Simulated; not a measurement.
# LuPd4, r2SCAN: a self-consistent calculation at fixed positions

Program: an electronic-structure code (development build), plane waves with its own PAW datasets. The system is an isolated atom, molecule or cluster in a periodic box.

## Input

Lengths are in Å, energies in eV and positions fractional. Keys for the starting density, mixing and convergence are left out.

```yaml
crystal:
  lattice:
    - [12.513577, 0.0, 0.0]
    - [0.0, 12.532851, 0.0]
    - [0.0, 0.0, 12.787135]
  atoms:
    - { symbol: Lu, position: [0.450028549, 0.452498466, 0.47327964] }
    - { symbol: Pd, position: [0.378069748, 0.667593705, 0.470808714], spin: 1 }
    - { symbol: Pd, position: [0.332918279, 0.332406295, 0.325796087], spin: 1 }
    - { symbol: Pd, position: [0.667081721, 0.450195923, 0.420845898], spin: 1 }
    - { symbol: Pd, position: [0.422769455, 0.369957654, 0.674203913], spin: 1 }
kpoints:
  mp_grid: { grid: [1, 1, 1], shift: [0.0, 0.0, 0.0] }
magnetization:
  spin_polarized: true
scf:
  occupations: { method: gaussian, width: 0.0416 }
hamiltonian:
  pseudopotentials: { kind: paw }
  xc: r2scan
basis:
  ecutwfc: 500
```

## Result

- Free energy: -42675.0248 eV per cell, -8535.0050 eV per atom (its zero depends on the PAW datasets)
- Energy extrapolated to zero smearing: -42675.0137 eV per cell
- Valence electrons: 97
- k-points at the start of the run: 1
- Spin: collinear
- Total spin moment of the cell: about 0.3 μB

Electrons near each atom are the smooth valence density's integral over a sphere (radii in Å: Lu 1.40, Pd 1.40). The spheres may overlap, only waves up to 11 Å⁻¹ are summed, and the values aren't ionic charges. The spin moments are the program's own, from other spheres that don't overlap.

| Atom | Electrons | Spin moment, μB |
|---|---|---|
| Lu 1 | 22.74 | 0.01 |
| Pd 2 | 17.04 | -0.07 |
| Pd 3 | 17.05 | 0.10 |
| Pd 4 | 17.05 | -0.07 |
| Pd 5 | 17.06 | 0.10 |

Long-wave Fourier components of the smooth valence density, as its integral over the cell times exp(-iG·r), in electrons:

| h k l | d, Å | Re | Im |
|---|---|---|---|
| 0 0 1 | 12.787 | -72.7 | -15.6 |
| 0 1 0 | 12.533 | -69.2 | -25.3 |
| 1 0 0 | 12.514 | -68.7 | -27.8 |
| 0 1 1 | 8.951 | 51.0 | 19.6 |
| 0 1 -1 | 8.951 | 57.2 | -0.71 |
| 1 0 1 | 8.944 | 50.2 | 20.5 |
| 1 0 -1 | 8.944 | 55.0 | 12.1 |
| 1 1 0 | 8.855 | 44.2 | 28.5 |
| 1 -1 0 | 8.855 | 56.2 | -5.34 |
| 1 1 1 | 7.280 | -48.6 | -13.2 |
| 1 1 -1 | 7.280 | -37.8 | -12.1 |
| 1 -1 1 | 7.280 | -36.6 | -4.98 |
| 1 -1 -1 | 7.280 | -36.6 | 6.17 |
| 0 0 2 | 6.394 | 26.4 | 26.8 |

This state isn't known to be the ground state.
